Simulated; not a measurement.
# Os2Tm4Al4, r2SCAN: a self-consistent calculation at fixed positions

Program: an electronic-structure code (development build), plane waves with its own PAW datasets. The cell is a known structure type with other elements put in, then strained and with its atoms displaced. It was generated, and needn't be a real material.

## Input

Lengths are in Å, energies in eV and positions fractional. Keys for the starting density, mixing and convergence are left out.

```yaml
crystal:
  lattice:
    - [3.866962, 0.013205, -0.012323]
    - [-1.922045, 3.284062, -0.018488]
    - [-0.041466, -0.095775, 13.051406]
  atoms:
    - { symbol: Os, position: [0.003754, 0.977472, 0.253835] }
    - { symbol: Os, position: [0.010481, 0.025708, 0.731006] }
    - { symbol: Tm, position: [0.387687, 0.701247, 0.621898] }
    - { symbol: Tm, position: [0.661353, 0.382269, 0.125233] }
    - { symbol: Tm, position: [0.316253, 0.70166, 0.891419] }
    - { symbol: Tm, position: [0.703695, 0.388985, 0.393049] }
    - { symbol: Al, position: [0.960693, 0.975093, 0.999659] }
    - { symbol: Al, position: [0.017637, 0.055614, 0.486489] }
    - { symbol: Al, position: [0.304283, 0.644007, 0.24595] }
    - { symbol: Al, position: [0.675967, 0.30696, 0.736882] }
kpoints:
  mp_grid: { grid: [5, 6, 2], shift: [0.0, 0.0, 0.5] }
magnetization:
  spin_polarized: false
scf:
  occupations: { method: fermi_dirac, width: 0.0403 }
  lower_state_search: standard
hamiltonian:
  pseudopotentials: { kind: paw }
  xc: r2scan
basis:
  ecutwfc: 500
```

## Result

- Free energy: -76636.3330 eV per cell, -7663.6333 eV per atom (its zero depends on the PAW datasets)
- Energy extrapolated to zero smearing: -76636.2163 eV per cell
- Valence electrons: 136
- k-points at the start of the run: 30
- Spin: not polarised

Electrons near each atom are the smooth valence density's integral over a sphere (radii in Å: Os 1.40, Tm 1.40, Al 1.40). The spheres may overlap, only waves up to 11 Å⁻¹ are summed, and the values aren't ionic charges.

| Atom | Electrons |
|---|---|
| Os 1 | 15.65 |
| Os 2 | 15.70 |
| Tm 3 | 21.53 |
| Tm 4 | 21.39 |
| Tm 5 | 21.19 |
| Tm 6 | 21.39 |
| Al 7 | 2.40 |
| Al 8 | 2.45 |
| Al 9 | 3.72 |
| Al 10 | 3.80 |

Long-wave Fourier components of the smooth valence density, as its integral over the cell times exp(-iG·r), in electrons:

| h k l | d, Å | Re | Im |
|---|---|---|---|
| 0 0 1 | 13.050 | -2.84 | -0.50 |
| 0 0 2 | 6.525 | -18.1 | -3.76 |
| 0 0 3 | 4.350 | 4.13 | 0.95 |
| 1 0 0 | 3.344 | -11.9 | 3.25 |
| 1 -1 0 | 3.324 | -8.06 | -5.71 |
| 0 1 0 | 3.290 | -14.4 | 9.43 |
| 0 0 4 | 3.263 | -41.2 | 17.1 |
| 1 0 -1 | 3.249 | -35.7 | -2.15 |
| 1 0 1 | 3.229 | 35.6 | -10.2 |
| 1 -1 1 | 3.223 | -43.0 | -8.48 |
| 1 -1 -1 | 3.220 | 36.3 | 3.91 |
| 0 1 -1 | 3.202 | 30.5 | -8.06 |
| 0 1 1 | 3.179 | -31.0 | 11.8 |
| 1 0 -2 | 2.992 | -22.0 | -7.20 |

This state isn't known to be the ground state.
